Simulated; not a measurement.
# Bi2Li2F8, a composed functional: a self-consistent calculation at fixed positions

Program: an electronic-structure code (development build), plane waves with its own PAW datasets. The cell is strained, with displaced atoms. It was generated, and needn't be a real material.

## Input

Lengths are in Å, energies in eV and positions fractional. Keys for the starting density, mixing and convergence are left out.

```yaml
crystal:
  lattice:
    - [-0.039165, 5.274908, -0.015515]
    - [5.355141, -0.039165, -0.012675]
    - [2.67152, 2.634436, -5.544535]
  atoms:
    - { symbol: Bi, position: [0.004707, 0.0034, 0.995652] }
    - { symbol: Bi, position: [0.746664, 0.251962, 0.504792] }
    - { symbol: Li, position: [0.499815, 0.484641, 0.010282] }
    - { symbol: Li, position: [0.237868, 0.745233, 0.506439] }
    - { symbol: F, position: [0.345232, 0.409097, 0.642068] }
    - { symbol: F, position: [0.14952, 0.264743, 0.154379] }
    - { symbol: F, position: [0.025824, 0.935169, 0.644522] }
    - { symbol: F, position: [0.677766, 0.559353, 0.164873] }
    - { symbol: F, position: [0.430452, 0.856548, 0.84572] }
    - { symbol: F, position: [0.60981, 0.984418, 0.356905] }
    - { symbol: F, position: [0.734201, 0.299495, 0.829256] }
    - { symbol: F, position: [0.044559, 0.670264, 0.350069] }
kpoints:
  mp_grid: { grid: [4, 4, 3], shift: [0.0, 0.0, 0.5] }
magnetization:
  spin_polarized: false
scf:
  occupations: { method: gaussian, width: 0.0776 }
  lower_state_search: "off"
hamiltonian:
  pseudopotentials: { kind: paw }
  xc: { exchange: b88, correlation: pbe }
basis:
  ecutwfc: 420
```

## Result

- Free energy: -31779.3280 eV per cell, -2648.2773 eV per atom (its zero depends on the PAW datasets)
- Energy extrapolated to zero smearing: -31779.3280 eV per cell
- Valence electrons: 92
- k-points at the start of the run: 26
- Spin: not polarised

Electrons near each atom are the smooth valence density's integral over a sphere (radii in Å: Bi 1.40, Li 1.40, F 0.96). The spheres may overlap, only waves up to 11 Å⁻¹ are summed, and the values aren't ionic charges.

| Atom | Electrons |
|---|---|
| Bi 1 | 12.42 |
| Bi 2 | 12.57 |
| Li 3 | 3.94 |
| Li 4 | 4.10 |
| F 5 | 6.72 |
| F 6 | 6.72 |
| F 7 | 6.72 |
| F 8 | 6.72 |
| F 9 | 6.71 |
| F 10 | 6.72 |
| F 11 | 6.73 |
| F 12 | 6.72 |

Long-wave Fourier components of the smooth valence density, as the integral over the cell of the density times exp(-iG·r), in electrons:

| h k l | d, Å | Re | Im |
|---|---|---|---|
| 0 0 1 | 5.530 | -2.28 | 0.54 |
| 0 1 1 | 4.829 | 8.33 | 8.29 |
| 0 1 0 | 4.810 | 7.76 | -8.95 |
| 1 0 1 | 4.772 | 7.43 | -9.56 |
| 1 0 0 | 4.750 | 7.04 | 8.59 |
| 1 -1 0 | 3.786 | 0.17 | -1.39 |
| 1 1 1 | 3.730 | -0.74 | -1.45 |
| 1 -1 1 | 3.125 | 18.1 | -0.86 |
| 1 -1 -1 | 3.123 | 17.5 | 2.84 |
| 1 1 2 | 3.103 | 16.0 | -1.64 |
| 1 1 0 | 3.082 | 19.3 | 0.51 |
| 0 1 2 | 3.044 | -1.73 | 4.41 |
| 1 0 2 | 3.030 | -2.50 | -3.03 |
| 0 1 -1 | 3.030 | -1.05 | -3.95 |

This state isn't known to be the ground state.
